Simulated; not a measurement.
# Be2Cu2, PBE: a self-consistent calculation at fixed positions

Program: an electronic-structure code (development build), plane waves with its own PAW datasets. The cell is strained, with displaced atoms. It was generated, and needn't be a real material.

## Input

Lengths are in Å, energies in eV and positions fractional. Keys for the starting density, mixing and convergence are left out.

```yaml
crystal:
  lattice:
    - [5.442319, 0.038982, -0.040866]
    - [0.019491, 2.693657, -0.015139]
    - [-0.020433, -0.015139, 2.698627]
  atoms:
    - { symbol: Be, position: [0.986022, 0.039075, 0.992908] }
    - { symbol: Be, position: [0.522869, 0.983815, 0.946474] }
    - { symbol: Cu, position: [0.271783, 0.511991, 0.456339] }
    - { symbol: Cu, position: [0.774549, 0.46606, 0.476689] }
kpoints:
  mp_grid: { grid: [4, 7, 7], shift: [0.5, 0.0, 0.0] }
magnetization:
  spin_polarized: false
scf:
  occupations: { method: fermi_dirac }
  lower_state_search: "off"
hamiltonian:
  pseudopotentials: { kind: paw }
  xc: pbe
basis:
  ecutwfc: 420
```

## Result

- Free energy: -13436.0910 eV per cell, -3359.0228 eV per atom (its zero depends on the PAW datasets)
- Energy extrapolated to zero smearing: -13436.0800 eV per cell
- Valence electrons: 42
- k-points at the start of the run: 98
- Spin: not polarised

Electrons near each atom are the smooth valence density's integral over a sphere (radii in Å: Be 1.31, Cu 1.40). The spheres may overlap, only waves up to 11 Å⁻¹ are summed, and the values aren't ionic charges.

| Atom | Electrons |
|---|---|
| Be 1 | 2.31 |
| Be 2 | 2.15 |
| Cu 3 | 18.90 |
| Cu 4 | 19.15 |

Long-wave Fourier components of the smooth valence density, as the integral over the cell of the density times exp(-iG·r), in electrons:

| h k l | d, Å | Re | Im |
|---|---|---|---|
| 1 0 0 | 5.441 | 0.31 | 0.28 |
| 2 0 0 | 2.721 | -25.7 | 7.96 |
| 0 0 1 | 2.698 | -26.1 | -5.60 |
| 0 1 0 | 2.693 | -26.4 | -1.98 |
| 1 0 -1 | 2.432 | 1.39 | -0.33 |
| 1 1 0 | 2.428 | 3.53 | -0.31 |
| 1 0 1 | 2.403 | -1.87 | -0.13 |
| 1 -1 0 | 2.400 | -3.87 | 1.03 |
| 2 0 -1 | 1.930 | 19.2 | -10.5 |
| 2 1 0 | 1.928 | 21.2 | -4.79 |
| 0 1 -1 | 1.917 | 21.1 | -3.02 |
| 2 0 1 | 1.902 | 21.5 | -1.74 |
| 2 -1 0 | 1.901 | 20.0 | -7.52 |
| 0 1 1 | 1.896 | 20.7 | 5.93 |

This state isn't known to be the ground state.
